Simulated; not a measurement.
# Tb3TmRu4As4O4, r2SCAN: a self-consistent calculation at fixed positions

Program: an electronic-structure code (development build), plane waves with its own PAW datasets. The cell is a crystal's, with a point defect. It was generated, and needn't be a real material.

## Input

Lengths are in Å, energies in eV and positions fractional. Keys for the starting density, mixing and convergence are left out.

```yaml
crystal:
  lattice:
    - [7.973428, 0.007659, -0.027957]
    - [0.00383, 4.002341, 0.001984]
    - [3.958687, 0.007808, 7.983728]
  atoms:
    - { symbol: Tb, position: [0.059825, 0.244558, 0.142014], spin: 6.0 }
    - { symbol: Tb, position: [0.566877, 0.236625, 0.139898], spin: 6.0 }
    - { symbol: Tb, position: [0.442679, 0.790075, 0.855117], spin: -6.0 }
    - { symbol: Tm, position: [0.946392, 0.740081, 0.851583], spin: -2.0 }
    - { symbol: Ru, position: [0.160884, 0.231296, 0.487714], spin: -2.0 }
    - { symbol: Ru, position: [0.632504, 0.198954, 0.488917], spin: -2.0 }
    - { symbol: Ru, position: [0.372377, 0.780782, 0.489841], spin: 2.0 }
    - { symbol: Ru, position: [0.86886, 0.796893, 0.521326], spin: 2.0 }
    - { symbol: As, position: [0.275559, 0.223272, 0.664892] }
    - { symbol: As, position: [0.788265, 0.208265, 0.667294] }
    - { symbol: As, position: [0.214583, 0.786129, 0.3483] }
    - { symbol: As, position: [0.701231, 0.74296, 0.316457] }
    - { symbol: O, position: [0.380634, 0.21225, 0.995434] }
    - { symbol: O, position: [0.885093, 0.294346, 0.981781] }
    - { symbol: O, position: [0.14713, 0.760088, 0.993466] }
    - { symbol: O, position: [0.608685, 0.731415, 0.998048] }
kpoints:
  mp_grid: { grid: [3, 5, 3], shift: [0.0, 0.5, 0.5] }
magnetization:
  spin_polarized: true
scf:
  occupations: { method: fermi_dirac, width: 0.1276 }
hamiltonian:
  pseudopotentials: { kind: paw }
  xc: r2scan
basis:
  ecutwfc: 500
```

## Result

- Free energy: -88105.3706 eV per cell, -5506.5857 eV per atom (its zero depends on the PAW datasets)
- Energy extrapolated to zero smearing: -88105.1703 eV per cell
- Valence electrons: 228
- k-points at the start of the run: 23
- Spin: collinear

Electrons near each atom are the smooth valence density's integral over a sphere (radii in Å: Tb 1.40, Tm 1.40, Ru 1.40, As 1.40, O 0.95). The spheres may overlap, only waves up to 11 Å⁻¹ are summed, and the values aren't ionic charges. The spin moments are the program's own, from other spheres that don't overlap.

| Atom | Electrons | Spin moment, μB |
|---|---|---|
| Tb 1 | 16.68 | 5.88 |
| Tb 2 | 16.74 | 5.92 |
| Tb 3 | 16.98 | -5.90 |
| Tm 4 | 20.84 | -1.71 |
| Ru 5 | 15.97 | 0.00 |
| Ru 6 | 15.47 | 0.01 |
| Ru 7 | 15.89 | 0.00 |
| Ru 8 | 15.71 | 0.00 |
| As 9 | 14.88 | 0.00 |
| As 10 | 15.00 | 0.00 |
| As 11 | 15.22 | 0.00 |
| As 12 | 14.57 | -0.01 |
| O 13 | 5.78 | -0.01 |
| O 14 | 5.76 | -0.01 |
| O 15 | 5.75 | -0.01 |
| O 16 | 5.74 | -0.01 |

Long-wave Fourier components of the smooth valence density, as its integral over the cell times exp(-iG·r), in electrons:

| h k l | d, Å | Re | Im |
|---|---|---|---|
| 0 0 1 | 7.998 | -18.4 | 4.05 |
| 1 0 0 | 7.156 | 1.02 | -1.26 |
| 1 0 1 | 7.116 | 1.24 | 11.9 |
| 1 0 -1 | 4.447 | 4.48 | -3.78 |
| 1 0 2 | 4.418 | 1.32 | -7.24 |
| 0 1 0 | 4.002 | 21.7 | 4.30 |
| 0 0 2 | 3.999 | 30.1 | 6.83 |
| 2 0 1 | 3.987 | 3.50 | 3.73 |
| 0 1 1 | 3.581 | -19.8 | 4.97 |
| 2 0 0 | 3.578 | -5.06 | -0.39 |
| 0 1 -1 | 3.578 | -4.39 | -0.73 |
| 2 0 2 | 3.558 | -12.8 | 6.43 |
| 1 1 0 | 3.495 | -7.61 | -0.81 |
| 1 1 1 | 3.492 | -10.9 | -7.39 |

This state isn't known to be the ground state. An open f shell has many self-consistent states, and a run often ends in a higher one.
